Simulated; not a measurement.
# H2Hf, RPBE: a self-consistent calculation at fixed positions

Program: an electronic-structure code (development build), plane waves with its own PAW datasets. The cell matches entry 2310961 of the Crystallography Open Database, at 1.011 times its volume per atom.

## Input

Lengths are in Å, energies in eV and positions fractional. Keys for the starting density, mixing and convergence are left out.

```yaml
crystal:
  lattice:
    - [-1.745343, 1.745343, 2.188454]
    - [1.745343, -1.745343, 2.188454]
    - [1.745343, 1.745343, -2.188454]
  atoms:
    - { symbol: H, position: [0.75, 0.25, 0.5] }
    - { symbol: H, position: [0.25, 0.75, 0.5] }
    - { symbol: Hf, position: [0.0, 0.0, 0.0] }
kpoints:
  mp_grid: { grid: [7, 7, 7], shift: [0.0, 0.0, 0.0] }
magnetization:
  spin_polarized: false
scf:
  occupations: { method: fermi_dirac }
  lower_state_search: "off"
hamiltonian:
  pseudopotentials: { kind: paw }
  xc: rpbe
basis:
  ecutwfc: 420
```

## Result

- Free energy: -15766.9859 eV per cell, -5255.6620 eV per atom (its zero depends on the PAW datasets)
- Energy extrapolated to zero smearing: -15766.9756 eV per cell
- Valence electrons: 28
- k-points at the start of the run: 40
- Spin: not polarised

Electrons near each atom are the smooth valence density's integral over a sphere (radii in Å: H 0.66, Hf 1.40). The spheres may overlap, only waves up to 11 Å⁻¹ are summed, and the values aren't ionic charges.

| Atom | Electrons |
|---|---|
| H 1 | 0.74 |
| H 2 | 0.74 |
| Hf 3 | 24.10 |

Long-wave Fourier components of the smooth valence density, as its integral over the cell times exp(-iG·r), in electrons:

| h k l | d, Å | Re | Im |
|---|---|---|---|
| 0 1 0 | 2.729 | 16.2 | 0.00 |
| 0 1 -1 | 2.729 | 16.2 | 0.00 |
| 1 0 0 | 2.729 | 16.2 | 0.00 |
| 1 0 -1 | 2.729 | 16.2 | 0.00 |
| 0 0 1 | 2.468 | 13.9 | 0.00 |
| 1 -1 0 | 2.468 | 13.9 | 0.00 |
| 1 1 -1 | 2.188 | 12.4 | 0.00 |
| 1 -1 1 | 1.745 | 10.9 | 0.00 |
| 1 -1 -1 | 1.745 | 10.9 | 0.00 |
| 2 0 -1 | 1.637 | 9.89 | 0.00 |
| 0 2 -1 | 1.637 | 9.89 | 0.00 |
| 1 1 0 | 1.637 | 9.89 | 0.00 |
| 1 1 -2 | 1.637 | 9.89 | 0.00 |
| 0 1 1 | 1.470 | 7.52 | 0.00 |

This state isn't known to be the ground state.
